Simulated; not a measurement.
# Ta2I5, PBE: a self-consistent calculation at fixed positions

Program: an electronic-structure code (development build), plane waves with its own PAW datasets. The cell is a known structure type with other elements put in, at an estimated volume. It was generated, and needn't be a real material.

## Input

Lengths are in Å, energies in eV and positions fractional. Keys for the starting density, mixing and convergence are left out.

```yaml
crystal:
  lattice:
    - [3.929937, 3.53425, 0.0]
    - [3.929937, -3.53425, 0.0]
    - [2.750053, 0.0, -8.364345]
  atoms:
    - { symbol: Ta, position: [0.2172, 0.2172, 0.7304] }
    - { symbol: Ta, position: [0.7828, 0.7828, 0.2696] }
    - { symbol: I, position: [0.353, 0.025, 0.066] }
    - { symbol: I, position: [0.975, 0.647, 0.934] }
    - { symbol: I, position: [0.771, 0.409, 0.677] }
    - { symbol: I, position: [0.591, 0.229, 0.323] }
    - { symbol: I, position: [0.201, 0.799, 0.5] }
kpoints:
  mp_grid: { grid: [4, 4, 2], shift: [0.0, 0.0, 0.0] }
magnetization:
  spin_polarized: false
scf:
  occupations: { method: fermi_dirac }
  lower_state_search: "off"
hamiltonian:
  pseudopotentials: { kind: paw }
  xc: pbe
basis:
  ecutwfc: 420
```

## Result

- Free energy: -57423.1545 eV per cell, -8203.3078 eV per atom (its zero depends on the PAW datasets)
- Energy extrapolated to zero smearing: -57422.9757 eV per cell
- Valence electrons: 111
- k-points at the start of the run: 14
- Spin: not polarised

Electrons near each atom are the smooth valence density's integral over a sphere (radii in Å: Ta 1.40, I 1.40). The spheres may overlap, only waves up to 11 Å⁻¹ are summed, and the values aren't ionic charges.

| Atom | Electrons |
|---|---|
| Ta 1 | 10.88 |
| Ta 2 | 10.88 |
| I 3 | 15.06 |
| I 4 | 15.06 |
| I 5 | 15.19 |
| I 6 | 15.19 |
| I 7 | 15.06 |

Long-wave Fourier components of the smooth valence density, as its integral over the cell times exp(-iG·r), in electrons:

| h k l | d, Å | Re | Im |
|---|---|---|---|
| 0 0 1 | 8.364 | -3.63 | 0.00 |
| 1 0 0 | 5.133 | 3.76 | -0.81 |
| 0 1 0 | 5.133 | 3.76 | 0.81 |
| 0 1 1 | 4.865 | 12.4 | -16.3 |
| 1 0 1 | 4.865 | 12.4 | 16.3 |
| 0 0 2 | 4.182 | -2.55 | 0.00 |
| 1 0 -1 | 4.008 | -2.65 | -22.7 |
| 0 1 -1 | 4.008 | -2.65 | 22.7 |
| 1 1 1 | 3.891 | -11.4 | 0.00 |
| 1 1 0 | 3.733 | -9.80 | 0.00 |
| 1 0 2 | 3.648 | 0.56 | -22.4 |
| 0 1 2 | 3.648 | 0.56 | 22.4 |
| 1 -1 0 | 3.534 | -19.6 | -44.0 |
| 1 1 2 | 3.354 | -21.0 | 0.00 |

This state isn't known to be the ground state.
